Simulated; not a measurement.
# Sc8Ga8Ni16, r2SCAN: a self-consistent calculation at fixed positions

Program: an electronic-structure code (development build), plane waves with its own PAW datasets. The cell is disordered. It was generated, and needn't be a real material.

## Input

Lengths are in Å, energies in eV and positions fractional. Keys for the starting density, mixing and convergence are left out.

```yaml
crystal:
  lattice:
    - [7.246305, -0.829281, 0.420686]
    - [-0.452083, 8.436264, 1.560441]
    - [-0.130446, -0.323997, 7.855527]
  atoms:
    - { symbol: Sc, position: [0.375988, 0.741376, 0.264443] }
    - { symbol: Sc, position: [0.016465, 0.004382, 0.680032] }
    - { symbol: Sc, position: [0.984438, 0.530843, 0.617284] }
    - { symbol: Sc, position: [0.602196, 0.492503, 0.292899] }
    - { symbol: Sc, position: [0.516776, 0.321142, 0.906591] }
    - { symbol: Sc, position: [0.955293, 0.953067, 0.149328] }
    - { symbol: Sc, position: [0.736576, 0.201955, 0.17706] }
    - { symbol: Sc, position: [0.243921, 0.312503, 0.571458] }
    - { symbol: Ga, position: [0.357789, 0.063532, 0.106676] }
    - { symbol: Ga, position: [0.179291, 0.369127, 0.086112] }
    - { symbol: Ga, position: [0.840596, 0.714867, 0.391116] }
    - { symbol: Ga, position: [0.745712, 0.128622, 0.808037] }
    - { symbol: Ga, position: [0.783982, 0.528943, 0.994245] }
    - { symbol: Ga, position: [0.656199, 0.690302, 0.645694] }
    - { symbol: Ga, position: [0.664698, 0.91744, 0.356977] }
    - { symbol: Ga, position: [0.920306, 0.385098, 0.36074] }
    - { symbol: Ni, position: [0.757045, 0.124357, 0.510857] }
    - { symbol: Ni, position: [0.155076, 0.165374, 0.916298] }
    - { symbol: Ni, position: [0.183822, 0.755039, 0.735705] }
    - { symbol: Ni, position: [0.360532, 0.548771, 0.735102] }
    - { symbol: Ni, position: [0.480555, 0.817924, 0.834352] }
    - { symbol: Ni, position: [0.383197, 0.066279, 0.766634] }
    - { symbol: Ni, position: [0.786983, 0.796487, 0.893833] }
    - { symbol: Ni, position: [0.419463, 0.907273, 0.552613] }
    - { symbol: Ni, position: [0.1307, 0.866935, 0.428088] }
    - { symbol: Ni, position: [0.665245, 0.352335, 0.594371] }
    - { symbol: Ni, position: [0.05003, 0.153448, 0.362272] }
    - { symbol: Ni, position: [0.427648, 0.145911, 0.36919] }
    - { symbol: Ni, position: [0.431106, 0.574883, 0.018088] }
    - { symbol: Ni, position: [0.616534, 0.944605, 0.051166] }
    - { symbol: Ni, position: [0.21314, 0.844737, 0.994065] }
    - { symbol: Ni, position: [0.939517, 0.337213, 0.901732] }
kpoints:
  mp_grid: { grid: [3, 2, 3], shift: [0.5, 0.0, 0.0] }
magnetization:
  spin_polarized: false
scf:
  occupations: { method: fermi_dirac }
  lower_state_search: "off"
hamiltonian:
  pseudopotentials: { kind: paw }
  xc: r2scan
basis:
  ecutwfc: 500
```

## Result

- Free energy: -140971.9857 eV per cell, -4405.3746 eV per atom (its zero depends on the PAW datasets)
- Energy extrapolated to zero smearing: -140971.5918 eV per cell
- Valence electrons: 480
- k-points at the start of the run: 10
- Spin: not polarised

Electrons near each atom are the smooth valence density's integral over a sphere (radii in Å: Sc 1.40, Ga 1.40, Ni 1.38). The spheres may overlap, only waves up to 11 Å⁻¹ are summed, and the values aren't ionic charges.

| Atom | Electrons |
|---|---|
| Sc 1 | 9.65 |
| Sc 2 | 9.79 |
| Sc 3 | 9.77 |
| Sc 4 | 9.78 |
| Sc 5 | 9.87 |
| Sc 6 | 9.87 |
| Sc 7 | 9.96 |
| Sc 8 | 9.57 |
| Ga 9 | 12.55 |
| Ga 10 | 12.15 |
| Ga 11 | 12.55 |
| Ga 12 | 12.43 |
| Ga 13 | 12.30 |
| Ga 14 | 12.29 |
| Ga 15 | 12.68 |
| Ga 16 | 12.45 |
| Ni 17 | 17.97 |
| Ni 18 | 18.00 |
| Ni 19 | 17.85 |
| Ni 20 | 17.75 |
| Ni 21 | 18.14 |
| Ni 22 | 17.82 |
| Ni 23 | 17.75 |
| Ni 24 | 17.97 |
| Ni 25 | 17.79 |
| Ni 26 | 17.72 |
| Ni 27 | 17.84 |
| Ni 28 | 17.63 |
| Ni 29 | 17.84 |
| Ni 30 | 18.08 |
| Ni 31 | 17.77 |
| Ni 32 | 17.95 |

Long-wave Fourier components of the smooth valence density, as the integral over the cell of the density times exp(-iG·r), in electrons:

| h k l | d, Å | Re | Im |
|---|---|---|---|
| 0 1 0 | 8.393 | 58.3 | 1.70 |
| 0 0 1 | 7.765 | 13.1 | 42.0 |
| 1 0 0 | 7.202 | -30.8 | -4.97 |
| 0 1 1 | 6.184 | -32.9 | -3.33 |
| 1 -1 0 | 5.962 | -25.6 | 8.91 |
| 1 0 1 | 5.472 | 4.73 | -36.0 |
| 0 1 -1 | 5.314 | 9.96 | 26.3 |
| 1 0 -1 | 5.108 | -29.2 | -0.21 |
| 1 1 0 | 5.076 | 5.90 | -48.9 |
| 1 -1 -1 | 4.848 | 25.9 | 43.9 |
| 1 -1 1 | 4.619 | 14.0 | 12.8 |
| 1 1 1 | 4.550 | -8.96 | -2.04 |
| 0 2 0 | 4.196 | -13.7 | 17.2 |
| 1 1 -1 | 4.000 | -18.2 | -25.5 |

This state isn't known to be the ground state. Spin polarisation was switched off, and a magnetic state may lie much lower.
